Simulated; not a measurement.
# Tl2Ga2Se4Cd, a composed functional: a self-consistent calculation at fixed positions

Program: an electronic-structure code (development build), plane waves with its own PAW datasets. The cell is a crystal's, with a point defect. It was generated, and needn't be a real material.

## Input

Lengths are in Å, energies in eV and positions fractional. Keys for the starting density, mixing and convergence are left out.

```yaml
crystal:
  lattice:
    - [0.036434, -0.009229, 6.438764]
    - [4.181758, -4.229482, 3.248034]
    - [4.105776, 4.189935, -3.202311]
  atoms:
    - { symbol: Tl, position: [0.237737, 0.001983, 0.976933] }
    - { symbol: Tl, position: [0.739839, 0.006878, 0.994261] }
    - { symbol: Ga, position: [0.753432, 0.513157, 0.523399] }
    - { symbol: Ga, position: [0.274613, 0.491174, 0.527924] }
    - { symbol: Se, position: [0.637518, 0.512244, 0.81442] }
    - { symbol: Se, position: [0.162197, 0.18089, 0.49611] }
    - { symbol: Se, position: [0.353556, 0.458432, 0.211303] }
    - { symbol: Se, position: [0.81284, 0.822801, 0.498611] }
    - { symbol: Cd, position: [0.288689, 0.832678, 0.386851] }
kpoints:
  mp_grid: { grid: [4, 3, 3], shift: [0.0, 0.0, 0.5] }
magnetization:
  spin_polarized: false
scf:
  occupations: { method: fermi_dirac, width: 0.1079 }
  lower_state_search: "off"
hamiltonian:
  pseudopotentials: { kind: paw }
  xc: { exchange: { rpw86: 0.57, pbe: 0.43 }, correlation: vwn5 }
basis:
  ecutwfc: 420
```

## Result

- Free energy: -61289.7268 eV per cell, -6809.9696 eV per atom (its zero depends on the PAW datasets)
- Energy extrapolated to zero smearing: -61289.6548 eV per cell
- Valence electrons: 136
- k-points at the start of the run: 19
- Spin: not polarised

Electrons near each atom are the smooth valence density's integral over a sphere (radii in Å: Tl 1.40, Ga 1.40, Se 1.40, Cd 1.40). The spheres may overlap, only waves up to 11 Å⁻¹ are summed, and the values aren't ionic charges.

| Atom | Electrons |
|---|---|
| Tl 1 | 11.24 |
| Tl 2 | 11.23 |
| Ga 3 | 12.29 |
| Ga 4 | 12.36 |
| Se 5 | 15.18 |
| Se 6 | 15.46 |
| Se 7 | 15.22 |
| Se 8 | 15.06 |
| Cd 9 | 19.28 |

Long-wave Fourier components of the smooth valence density, as its integral over the cell times exp(-iG·r), in electrons:

| h k l | d, Å | Re | Im |
|---|---|---|---|
| 0 1 0 | 5.931 | -8.50 | 12.4 |
| 0 0 1 | 5.875 | -34.4 | -7.13 |
| 1 1 -1 | 5.119 | -3.22 | 14.2 |
| 1 1 0 | 5.112 | 9.38 | -11.3 |
| 1 0 0 | 5.106 | -10.2 | -15.9 |
| 1 0 -1 | 5.057 | 16.5 | 10.8 |
| 0 1 -1 | 4.205 | 8.85 | -4.80 |
| 0 1 1 | 4.143 | 18.1 | -18.3 |
| 1 2 -1 | 3.260 | 25.1 | 11.9 |
| 1 2 0 | 3.244 | -14.6 | 1.00 |
| 1 -1 0 | 3.239 | 28.9 | -3.11 |
| 1 0 1 | 3.235 | -36.0 | 12.4 |
| 1 1 -2 | 3.228 | -44.2 | -17.7 |
| 1 1 1 | 3.222 | 23.0 | 2.98 |

This state isn't known to be the ground state.
